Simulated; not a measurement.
# HgC4F6Pt2Ba2, PBE: a self-consistent calculation at fixed positions

Program: an electronic-structure code (development build), plane waves with its own PAW datasets. The cell is a stack of two films. It was generated, and needn't be a real material.

## Input

Lengths are in Å, energies in eV and positions fractional. Keys for the starting density, mixing and convergence are left out.

```yaml
crystal:
  lattice:
    - [5.024953, 0.004694, 0.006503]
    - [-0.843743, 5.466261, 0.002134]
    - [0.014011, 0.006399, 10.828271]
  atoms:
    - { symbol: Hg, position: [0.728857, 0.192847, 0.472993] }
    - { symbol: C, position: [0.036767, 0.385998, 0.364971] }
    - { symbol: C, position: [0.957482, 0.401959, 0.051558] }
    - { symbol: F, position: [0.201912, 0.318953, 0.329893] }
    - { symbol: F, position: [0.739074, 0.503747, 0.088357] }
    - { symbol: C, position: [0.027755, 0.620628, 0.338521] }
    - { symbol: C, position: [0.908922, 0.176917, 0.106957] }
    - { symbol: F, position: [0.242272, 0.749759, 0.270836] }
    - { symbol: F, position: [0.715049, 0.06684, 0.149481] }
    - { symbol: F, position: [0.842483, 0.723854, 0.359712] }
    - { symbol: F, position: [0.086824, 0.081503, 0.057484] }
    - { symbol: Pt, position: [0.37649, 0.581783, 0.903672] }
    - { symbol: Pt, position: [0.416237, 0.0637, 0.910793] }
    - { symbol: Ba, position: [0.414717, 0.822259, 0.644865] }
    - { symbol: Ba, position: [0.887565, 0.344117, 0.775851] }
kpoints:
  mp_grid: { grid: [4, 4, 2], shift: [0.5, 0.0, 0.5] }
magnetization:
  spin_polarized: false
scf:
  occupations: { method: fermi_dirac }
  lower_state_search: "off"
hamiltonian:
  pseudopotentials: { kind: paw }
  xc: pbe
basis:
  ecutwfc: 420
```

## Result

- Free energy: -56594.4609 eV per cell, -3772.9641 eV per atom (its zero depends on the PAW datasets)
- Energy extrapolated to zero smearing: -56594.3536 eV per cell
- Valence electrons: 134
- k-points at the start of the run: 16
- Spin: not polarised

Electrons near each atom are the smooth valence density's integral over a sphere (radii in Å: Hg 1.40, C 1.06, F 0.96, Pt 1.40, Ba 1.40). The spheres may overlap, only waves up to 11 Å⁻¹ are summed, and the values aren't ionic charges.

| Atom | Electrons |
|---|---|
| Hg 1 | 18.76 |
| C 2 | 6.81 |
| C 3 | 4.57 |
| F 4 | 7.35 |
| F 5 | 6.84 |
| C 6 | 5.99 |
| C 7 | 6.82 |
| F 8 | 6.78 |
| F 9 | 7.07 |
| F 10 | 7.05 |
| F 11 | 7.05 |
| Pt 12 | 16.81 |
| Pt 13 | 16.86 |
| Ba 14 | 7.43 |
| Ba 15 | 7.45 |

Long-wave Fourier components of the smooth valence density, as its integral over the cell times exp(-iG·r), in electrons:

| h k l | d, Å | Re | Im |
|---|---|---|---|
| 0 0 1 | 10.828 | 15.9 | -7.48 |
| 0 1 0 | 5.467 | 0.90 | -17.5 |
| 0 0 2 | 5.414 | 16.3 | 27.9 |
| 1 0 0 | 4.967 | -5.31 | 2.83 |
| 0 1 1 | 4.883 | -2.68 | 3.58 |
| 0 1 -1 | 4.878 | 1.24 | 0.83 |
| 1 0 1 | 4.519 | -0.09 | -42.7 |
| 1 0 -1 | 4.510 | -21.6 | 5.49 |
| 1 -1 0 | 3.990 | -30.2 | 12.7 |
| 0 1 2 | 3.849 | 7.74 | -29.0 |
| 0 1 -2 | 3.845 | 10.2 | -7.13 |
| 1 -1 1 | 3.745 | 10.3 | -6.89 |
| 1 -1 -1 | 3.742 | 13.0 | 1.58 |
| 1 0 2 | 3.665 | 10.4 | 3.20 |

This state isn't known to be the ground state.
